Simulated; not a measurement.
# F6I2Sn4, a composed functional: a self-consistent calculation at fixed positions

Program: an electronic-structure code (development build), plane waves with its own PAW datasets. The cell matches entry 2106885 of the Crystallography Open Database, at 0.986 times its volume per atom.

## Input

Lengths are in Å, energies in eV and positions fractional. Keys for the starting density, mixing and convergence are left out.

```yaml
crystal:
  lattice:
    - [0.0, 4.350426, 0.0]
    - [6.719224, -2.175213, 0.0]
    - [0.0, 0.0, -9.296038]
  atoms:
    - { symbol: F, position: [0.2085, 0.417, 0.462] }
    - { symbol: F, position: [0.7915, 0.583, 0.962] }
    - { symbol: F, position: [0.2085, 0.417, 0.038] }
    - { symbol: F, position: [0.7915, 0.583, 0.538] }
    - { symbol: I, position: [0.0167, 0.0334, 0.75] }
    - { symbol: I, position: [0.9833, 0.9666, 0.25] }
    - { symbol: F, position: [0.2887, 0.5774, 0.75] }
    - { symbol: F, position: [0.7113, 0.4226, 0.25] }
    - { symbol: Sn, position: [0.362, 0.724, 0.5641] }
    - { symbol: Sn, position: [0.638, 0.276, 0.0641] }
    - { symbol: Sn, position: [0.362, 0.724, 0.9359] }
    - { symbol: Sn, position: [0.638, 0.276, 0.4359] }
kpoints:
  mp_grid: { grid: [4, 3, 2], shift: [0.5, 0.5, 0.5] }
magnetization:
  spin_polarized: false
scf:
  occupations: { method: fermi_dirac }
  lower_state_search: "off"
hamiltonian:
  pseudopotentials: { kind: paw }
  xc: { exchange: { rpbe: 0.47, pbe: 0.53 }, correlation: pbe }
basis:
  ecutwfc: 420
```

## Result

- Free energy: -44007.5532 eV per cell, -3667.2961 eV per atom (its zero depends on the PAW datasets)
- Energy extrapolated to zero smearing: -44007.5532 eV per cell
- Valence electrons: 132
- k-points at the start of the run: 6
- Spin: not polarised

Electrons near each atom are the smooth valence density's integral over a sphere (radii in Å: F 0.96, I 1.40, Sn 1.40). The spheres may overlap, only waves up to 11 Å⁻¹ are summed, and the values aren't ionic charges.

| Atom | Electrons |
|---|---|
| F 1 | 6.70 |
| F 2 | 6.70 |
| F 3 | 6.70 |
| F 4 | 6.70 |
| I 5 | 15.09 |
| I 6 | 15.09 |
| F 7 | 6.79 |
| F 8 | 6.79 |
| Sn 9 | 12.13 |
| Sn 10 | 12.13 |
| Sn 11 | 12.13 |
| Sn 12 | 12.13 |

Long-wave Fourier components of the smooth valence density, as the integral over the cell of the density times exp(-iG·r), in electrons:

| h k l | d, Å | Re | Im |
|---|---|---|---|
| 0 1 0 | 6.719 | -13.1 | 0.00 |
| 0 1 1 | 5.446 | -20.7 | 0.00 |
| 0 1 -1 | 5.446 | 20.7 | 0.00 |
| 0 0 2 | 4.648 | 12.6 | 0.00 |
| 1 0 0 | 4.139 | 2.63 | 0.00 |
| 1 -1 0 | 4.139 | 2.63 | 0.00 |
| 0 1 2 | 3.823 | -35.8 | 0.00 |
| 0 1 -2 | 3.823 | -35.8 | 0.00 |
| 1 0 1 | 3.781 | 19.9 | 0.00 |
| 1 0 -1 | 3.781 | -19.9 | 0.00 |
| 1 -1 1 | 3.781 | -19.9 | 0.00 |
| 1 -1 -1 | 3.781 | 19.9 | 0.00 |
| 0 2 0 | 3.360 | 4.99 | 0.00 |
| 0 2 1 | 3.160 | 26.4 | 0.00 |

This state isn't known to be the ground state.
